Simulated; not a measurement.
# Na4HgP2, CAM-B3LYP: a self-consistent calculation at fixed positions

Program: an electronic-structure code (development build), plane waves with its own PAW datasets. The cell matches entry 7222946 of the Crystallography Open Database, at 0.983 times its volume per atom.

## Input

Lengths are in Å, energies in eV and positions fractional. Keys for the starting density, mixing and convergence are left out.

```yaml
crystal:
  lattice:
    - [4.979494, 0.0, 0.0]
    - [-2.489747, 4.312373, 0.0]
    - [0.0, -2.874912, 8.434048]
  atoms:
    - { symbol: Na, position: [0.2075, 0.415, 0.6225] }
    - { symbol: Na, position: [0.7925, 0.585, 0.3775] }
    - { symbol: Hg, position: [0.0, 0.0, 0.0] }
    - { symbol: P, position: [0.0933, 0.1866, 0.2799] }
    - { symbol: P, position: [0.9067, 0.8134, 0.7201] }
    - { symbol: Na, position: [0.4019, 0.8038, 0.2057] }
    - { symbol: Na, position: [0.5981, 0.1962, 0.7943] }
kpoints:
  mp_grid: { grid: [3, 3, 1], shift: [0, 0, 0] }
magnetization:
  spin_polarized: false
scf:
  occupations: { method: fermi_dirac, width: 0.1044 }
hamiltonian:
  pseudopotentials: { kind: paw }
  xc: cam_b3lyp
basis:
  ecutwfc: 420
```

## Result

The hybrid ran on the mesh above. Its free energy and density were then corrected to a 4×5×2 mesh, by adding the change that a BLYP run showed between the two meshes.

- Free energy: -21326.0256 eV per cell, -3046.5751 eV per atom (its zero depends on the PAW datasets)
- Valence electrons: 66
- k-points at the start of the run: 4
- Spin: not polarised

Electrons near each atom are the smooth valence density's integral over a sphere (radii in Å: Na 1.40, Hg 1.40, P 1.39). The spheres may overlap, only waves up to 11 Å⁻¹ are summed, and the values aren't ionic charges.

| Atom | Electrons |
|---|---|
| Na 1 | 8.27 |
| Na 2 | 8.27 |
| Hg 3 | 18.77 |
| P 4 | 4.54 |
| P 5 | 4.54 |
| Na 6 | 8.27 |
| Na 7 | 8.27 |

Long-wave Fourier components of the smooth valence density, as its integral over the cell times exp(-iG·r), in electrons:

| h k l | d, Å | Re | Im |
|---|---|---|---|
| 0 0 1 | 8.434 | 9.39 | 0.00 |
| 0 1 -1 | 4.251 | 12.7 | 0.00 |
| 1 0 0 | 4.251 | 12.7 | 0.00 |
| 1 -1 0 | 4.251 | 12.7 | 0.00 |
| 0 0 2 | 4.217 | -3.00 | 0.00 |
| 0 1 0 | 4.082 | 9.84 | 0.00 |
| 1 0 -1 | 4.082 | 9.83 | 0.00 |
| 1 -1 1 | 4.082 | 9.83 | 0.00 |
| 0 1 -2 | 3.563 | 6.35 | 0.00 |
| 1 0 1 | 3.563 | 6.35 | 0.00 |
| 1 -1 -1 | 3.563 | 6.35 | 0.00 |
| 0 1 1 | 3.282 | 36.2 | 0.00 |
| 1 0 -2 | 3.282 | 36.2 | 0.00 |
| 1 -1 2 | 3.282 | 36.2 | 0.00 |

This state isn't known to be the ground state.
